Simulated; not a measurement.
# Ge8, PBE: a self-consistent calculation at fixed positions

Program: an electronic-structure code (development build), plane waves with its own PAW datasets. The cell is a known structure type with other elements put in, then strained and with its atoms displaced. It was generated, and needn't be a real material.

## Input

Lengths are in Å, energies in eV and positions fractional. Keys for the starting density, mixing and convergence are left out.

```yaml
crystal:
  lattice:
    - [-3.433694, 3.504038, 3.547916]
    - [3.414344, -3.425187, 3.449716]
    - [3.423619, 3.415112, -3.469065]
  atoms:
    - { symbol: Ge, position: [0.198803, 0.206882, 0.220521] }
    - { symbol: Ge, position: [0.528964, 0.004686, 0.322752] }
    - { symbol: Ge, position: [0.297083, 0.532312, 0.00776] }
    - { symbol: Ge, position: [0.9925, 0.296782, 0.509799] }
    - { symbol: Ge, position: [0.786553, 0.821635, 0.813317] }
    - { symbol: Ge, position: [0.506504, 0.999119, 0.712397] }
    - { symbol: Ge, position: [0.713142, 0.484764, 0.013167] }
    - { symbol: Ge, position: [0.03646, 0.749153, 0.505644] }
kpoints:
  mp_grid: { grid: [4, 4, 4], shift: [0.0, 0.0, 0.5] }
magnetization:
  spin_polarized: false
scf:
  occupations: { method: fermi_dirac }
  lower_state_search: "off"
hamiltonian:
  pseudopotentials: { kind: paw }
  xc: pbe
basis:
  ecutwfc: 420
```

## Result

- Free energy: -34357.6747 eV per cell, -4294.7093 eV per atom (its zero depends on the PAW datasets)
- Energy extrapolated to zero smearing: -34357.6462 eV per cell
- Valence electrons: 112
- k-points at the start of the run: 32
- Spin: not polarised

Electrons near each atom are the smooth valence density's integral over a sphere (radii in Å: Ge 1.40). The spheres may overlap, only waves up to 11 Å⁻¹ are summed, and the values aren't ionic charges.

| Atom | Electrons |
|---|---|
| Ge 1 | 12.97 |
| Ge 2 | 13.15 |
| Ge 3 | 12.99 |
| Ge 4 | 13.07 |
| Ge 5 | 13.00 |
| Ge 6 | 13.31 |
| Ge 7 | 12.97 |
| Ge 8 | 12.98 |

Long-wave Fourier components of the smooth valence density, as its integral over the cell times exp(-iG·r), in electrons:

| h k l | d, Å | Re | Im |
|---|---|---|---|
| 1 0 0 | 4.976 | 0.15 | 1.00 |
| 1 0 -1 | 4.904 | -0.05 | 4.36 |
| 0 1 0 | 4.877 | 5.11 | 0.73 |
| 1 -1 0 | 4.870 | -4.13 | 5.23 |
| 0 1 -1 | 4.864 | -4.12 | -0.95 |
| 0 0 1 | 4.856 | -1.27 | -0.24 |
| 1 1 -1 | 3.498 | 21.2 | 0.22 |
| 1 -1 1 | 3.459 | 20.0 | -1.64 |
| 1 -1 -1 | 3.419 | 22.3 | 2.76 |
| 2 0 -1 | 2.868 | -33.1 | 3.77 |
| 1 1 0 | 2.855 | -26.4 | 2.37 |
| 2 -1 0 | 2.851 | 31.4 | -3.12 |
| 1 0 1 | 2.840 | -31.3 | 2.28 |
| 2 -1 -1 | 2.826 | 38.7 | 6.70 |

This state isn't known to be the ground state.
